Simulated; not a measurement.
# Ni2Cr4O8, PBE +U: a self-consistent calculation at fixed positions

Program: an electronic-structure code (development build), plane waves with its own PAW datasets. The cell is a known structure type with other elements put in, at an estimated volume. It was generated, and needn't be a real material.

## Input

Lengths are in Å, energies in eV and positions fractional. Keys for the starting density, mixing and convergence are left out.

```yaml
crystal:
  lattice:
    - [0.0, 4.19742829, 4.19742829]
    - [4.19742829, 0.0, 4.19742829]
    - [4.19742829, 4.19742829, 0.0]
  atoms:
    - { symbol: Ni, position: [0.0, 0.0, 0.0], spin: 2.0 }
    - { symbol: Ni, position: [0.25, 0.25, 0.25], spin: -2.0 }
    - { symbol: Cr, position: [0.625, 0.625, 0.625], spin: 3.0 }
    - { symbol: Cr, position: [0.125, 0.625, 0.625], spin: -3.0 }
    - { symbol: Cr, position: [0.625, 0.625, 0.125], spin: 3.0 }
    - { symbol: Cr, position: [0.625, 0.125, 0.625], spin: -3.0 }
    - { symbol: O, position: [0.375, 0.375, 0.375], spin: 0.0 }
    - { symbol: O, position: [0.375, 0.875, 0.875], spin: 0.0 }
    - { symbol: O, position: [0.375, 0.375, 0.875], spin: 0.0 }
    - { symbol: O, position: [0.875, 0.375, 0.875], spin: 0.0 }
    - { symbol: O, position: [0.875, 0.375, 0.375], spin: 0.0 }
    - { symbol: O, position: [0.875, 0.875, 0.875], spin: 0.0 }
    - { symbol: O, position: [0.375, 0.875, 0.375], spin: 0.0 }
    - { symbol: O, position: [0.875, 0.875, 0.375], spin: 0.0 }
kpoints:
  mp_grid: { grid: [4, 4, 4], shift: [0.0, 0.0, 0.0] }
magnetization:
  spin_polarized: true
scf:
  occupations: { method: fermi_dirac }
hamiltonian:
  pseudopotentials: { kind: paw }
  xc: pbe
  hubbard:
    projectors: all-electron-ortho-atomic
    sites: [{ species: Ni, l: d, u_eff: 6.12 }]
basis:
  ecutwfc: 420
```

## Result

- Free energy: -29726.6301 eV per cell, -2123.3307 eV per atom (its zero depends on the PAW datasets)
- Energy extrapolated to zero smearing: -29726.6294 eV per cell
- Valence electrons: 140
- k-points at the start of the run: 36 (the crystal's symmetry wasn't imposed)
- Spin: collinear
- Total spin moment of the cell: about 0.0 μB

Electrons near each atom are the smooth valence density's integral over a sphere (radii in Å: Ni 1.38, Cr 1.40, O 0.95). The spheres may overlap, only waves up to 11 Å⁻¹ are summed, and the values aren't ionic charges. The spin moments are the program's own, from other spheres that don't overlap.

| Atom | Electrons | Spin moment, μB |
|---|---|---|
| Ni 1 | 18.62 | 1.58 |
| Ni 2 | 18.62 | -1.58 |
| Cr 3 | 13.47 | 2.45 |
| Cr 4 | 13.47 | -2.44 |
| Cr 5 | 13.47 | 2.44 |
| Cr 6 | 13.47 | -2.45 |
| O 7 | 5.71 | -0.03 |
| O 8 | 5.71 | 0.03 |
| O 9 | 5.71 | -0.03 |
| O 10 | 5.71 | 0.03 |
| O 11 | 5.71 | -0.04 |
| O 12 | 5.71 | 0.02 |
| O 13 | 5.71 | -0.02 |
| O 14 | 5.71 | 0.04 |

Long-wave Fourier components of the smooth valence density, as its integral over the cell times exp(-iG·r), in electrons:

| h k l | d, Å | Re | Im |
|---|---|---|---|
| 0 0 1 | 4.847 | -0.63 | 0.64 |
| 0 1 0 | 4.847 | -0.67 | 0.65 |
| 1 0 0 | 4.847 | -0.64 | 0.63 |
| 1 1 1 | 4.847 | -0.65 | -0.67 |
| 1 0 1 | 4.197 | 0.00 | -0.03 |
| 0 1 -1 | 2.968 | 26.6 | -0.06 |
| 1 0 -1 | 2.968 | 26.7 | -0.03 |
| 1 1 2 | 2.968 | 26.7 | -0.03 |
| 1 2 1 | 2.968 | 26.6 | -0.09 |
| 1 -1 0 | 2.968 | 26.7 | 0.03 |
| 2 1 1 | 2.968 | 26.6 | -0.06 |
| 0 1 2 | 2.531 | 24.0 | 24.0 |
| 0 2 1 | 2.531 | 24.0 | 23.9 |
| 1 0 2 | 2.531 | 23.9 | 23.9 |

This state isn't known to be the ground state.
